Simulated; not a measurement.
# As2Sc3Zn2P4, r2SCAN: a self-consistent calculation at fixed positions

Program: an electronic-structure code (development build), plane waves with its own PAW datasets. The cell is a known structure type with other elements put in, at an estimated volume. It was generated, and needn't be a real material.

## Input

Lengths are in Å, energies in eV and positions fractional. Keys for the starting density, mixing and convergence are left out.

```yaml
crystal:
  lattice:
    - [3.964313, 0.0, 0.0]
    - [-1.982156, 3.433199, 0.0]
    - [0.0, 0.0, 14.351717]
  atoms:
    - { symbol: As, position: [0.3333, 0.6667, 0.1353] }
    - { symbol: As, position: [0.6667, 0.3333, 0.8647] }
    - { symbol: Sc, position: [0.0, 0.0, 0.0] }
    - { symbol: Zn, position: [0.3333, 0.6667, 0.5615] }
    - { symbol: Zn, position: [0.6667, 0.3333, 0.4385] }
    - { symbol: P, position: [0.3333, 0.6667, 0.8668] }
    - { symbol: P, position: [0.6667, 0.3333, 0.1332] }
    - { symbol: Sc, position: [0.0, 0.0, 0.2697] }
    - { symbol: Sc, position: [0.0, 0.0, 0.7303] }
    - { symbol: P, position: [0.3333, 0.6667, 0.3883] }
    - { symbol: P, position: [0.6667, 0.3333, 0.6117] }
kpoints:
  mp_grid: { grid: [5, 5, 2], shift: [0.0, 0.0, 0.5] }
magnetization:
  spin_polarized: false
scf:
  occupations: { method: cold, width: 0.1064 }
  lower_state_search: "off"
hamiltonian:
  pseudopotentials: { kind: paw }
  xc: r2scan
total_charge: -2
basis:
  ecutwfc: 500
```

## Result

- Free energy: -25819.4873 eV per cell, -2347.2261 eV per atom (its zero depends on the PAW datasets)
- Energy extrapolated to zero smearing: -25819.4839 eV per cell
- Valence electrons: 109
- k-points at the start of the run: 15
- Spin: not polarised

Electrons near each atom are the smooth valence density's integral over a sphere (radii in Å: As 1.40, Sc 1.40, Zn 1.40, P 1.39). The spheres may overlap, only waves up to 11 Å⁻¹ are summed, and the values aren't ionic charges.

| Atom | Electrons |
|---|---|
| As 1 | 14.71 |
| As 2 | 14.71 |
| Sc 3 | 9.57 |
| Zn 4 | 11.56 |
| Zn 5 | 11.56 |
| P 6 | 5.12 |
| P 7 | 5.12 |
| Sc 8 | 9.56 |
| Sc 9 | 9.56 |
| P 10 | 4.84 |
| P 11 | 4.84 |

Long-wave Fourier components of the smooth valence density, as its integral over the cell times exp(-iG·r), in electrons:

| h k l | d, Å | Re | Im |
|---|---|---|---|
| 0 0 1 | 14.352 | 4.73 | 0.00 |
| 0 0 2 | 7.176 | 3.73 | 0.00 |
| 0 0 3 | 4.784 | -16.5 | 0.00 |
| 0 0 4 | 3.588 | -11.0 | 0.00 |
| 0 1 0 | 3.433 | -3.57 | 0.00 |
| 1 0 0 | 3.433 | -3.57 | 0.00 |
| 1 -1 0 | 3.433 | -3.59 | 0.00 |
| 0 1 1 | 3.339 | 14.4 | 0.00 |
| 0 1 -1 | 3.339 | -1.28 | 0.00 |
| 1 0 1 | 3.339 | -1.28 | 0.00 |
| 1 0 -1 | 3.339 | 14.4 | 0.00 |
| 1 -1 1 | 3.339 | 14.4 | 0.00 |
| 1 -1 -1 | 3.339 | -1.27 | 0.00 |
| 0 1 2 | 3.097 | 10.4 | 0.00 |

This state isn't known to be the ground state.
